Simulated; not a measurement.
# Pt4Sb4Cd4, r2SCAN: a self-consistent calculation at fixed positions

Program: an electronic-structure code (development build), plane waves with its own PAW datasets. The cell is a known structure type with other elements put in, at an estimated volume. It was generated, and needn't be a real material.

## Input

Lengths are in Å, energies in eV and positions fractional. Keys for the starting density, mixing and convergence are left out.

```yaml
crystal:
  lattice:
    - [6.895613, 0.0, 0.0]
    - [0.0, 6.895613, 0.0]
    - [0.0, 0.0, 6.895613]
  atoms:
    - { symbol: Pt, position: [0.0, 0.0, 0.0] }
    - { symbol: Pt, position: [0.5, 0.0, 0.5] }
    - { symbol: Pt, position: [0.5, 0.5, 0.0] }
    - { symbol: Pt, position: [0.0, 0.5, 0.5] }
    - { symbol: Sb, position: [0.374, 0.374, 0.374] }
    - { symbol: Sb, position: [0.126, 0.626, 0.874] }
    - { symbol: Sb, position: [0.874, 0.126, 0.626] }
    - { symbol: Sb, position: [0.626, 0.874, 0.126] }
    - { symbol: Cd, position: [0.62, 0.62, 0.62] }
    - { symbol: Cd, position: [0.88, 0.38, 0.12] }
    - { symbol: Cd, position: [0.12, 0.88, 0.38] }
    - { symbol: Cd, position: [0.38, 0.12, 0.88] }
kpoints:
  mp_grid: { grid: [3, 3, 3], shift: [0.0, 0.0, 0.0] }
magnetization:
  spin_polarized: false
scf:
  occupations: { method: fermi_dirac }
  lower_state_search: "off"
hamiltonian:
  pseudopotentials: { kind: paw }
  xc: r2scan
basis:
  ecutwfc: 500
```

## Result

- Free energy: -109216.2051 eV per cell, -9101.3504 eV per atom (its zero depends on the PAW datasets)
- Energy extrapolated to zero smearing: -109216.1029 eV per cell
- Valence electrons: 212
- k-points at the start of the run: 4
- Spin: not polarised

Electrons near each atom are the smooth valence density's integral over a sphere (radii in Å: Pt 1.40, Sb 1.40, Cd 1.40). The spheres may overlap, only waves up to 11 Å⁻¹ are summed, and the values aren't ionic charges.

| Atom | Electrons |
|---|---|
| Pt 1 | 16.87 |
| Pt 2 | 16.87 |
| Pt 3 | 16.87 |
| Pt 4 | 16.87 |
| Sb 5 | 12.90 |
| Sb 6 | 12.90 |
| Sb 7 | 12.90 |
| Sb 8 | 12.90 |
| Cd 9 | 18.64 |
| Cd 10 | 18.64 |
| Cd 11 | 18.64 |
| Cd 12 | 18.64 |

Long-wave Fourier components of the smooth valence density, as its integral over the cell times exp(-iG·r), in electrons:

| h k l | d, Å | Re | Im |
|---|---|---|---|
| 0 1 1 | 4.876 | 0.00 | -9.98 |
| 0 1 -1 | 4.876 | 0.00 | -9.98 |
| 1 0 1 | 4.876 | 0.00 | -9.98 |
| 1 0 -1 | 4.876 | 0.00 | 9.98 |
| 1 1 0 | 4.876 | 0.00 | -9.98 |
| 1 -1 0 | 4.876 | 0.00 | -9.98 |
| 1 1 1 | 3.981 | 14.5 | -4.60 |
| 1 1 -1 | 3.981 | 14.5 | 4.60 |
| 1 -1 1 | 3.981 | 14.5 | 4.60 |
| 1 -1 -1 | 3.981 | 14.5 | -4.60 |
| 0 0 2 | 3.448 | 52.2 | 0.00 |
| 0 2 0 | 3.448 | 52.2 | 0.00 |
| 2 0 0 | 3.448 | 52.2 | 0.00 |
| 0 1 2 | 3.084 | 0.00 | 14.6 |

This state isn't known to be the ground state.
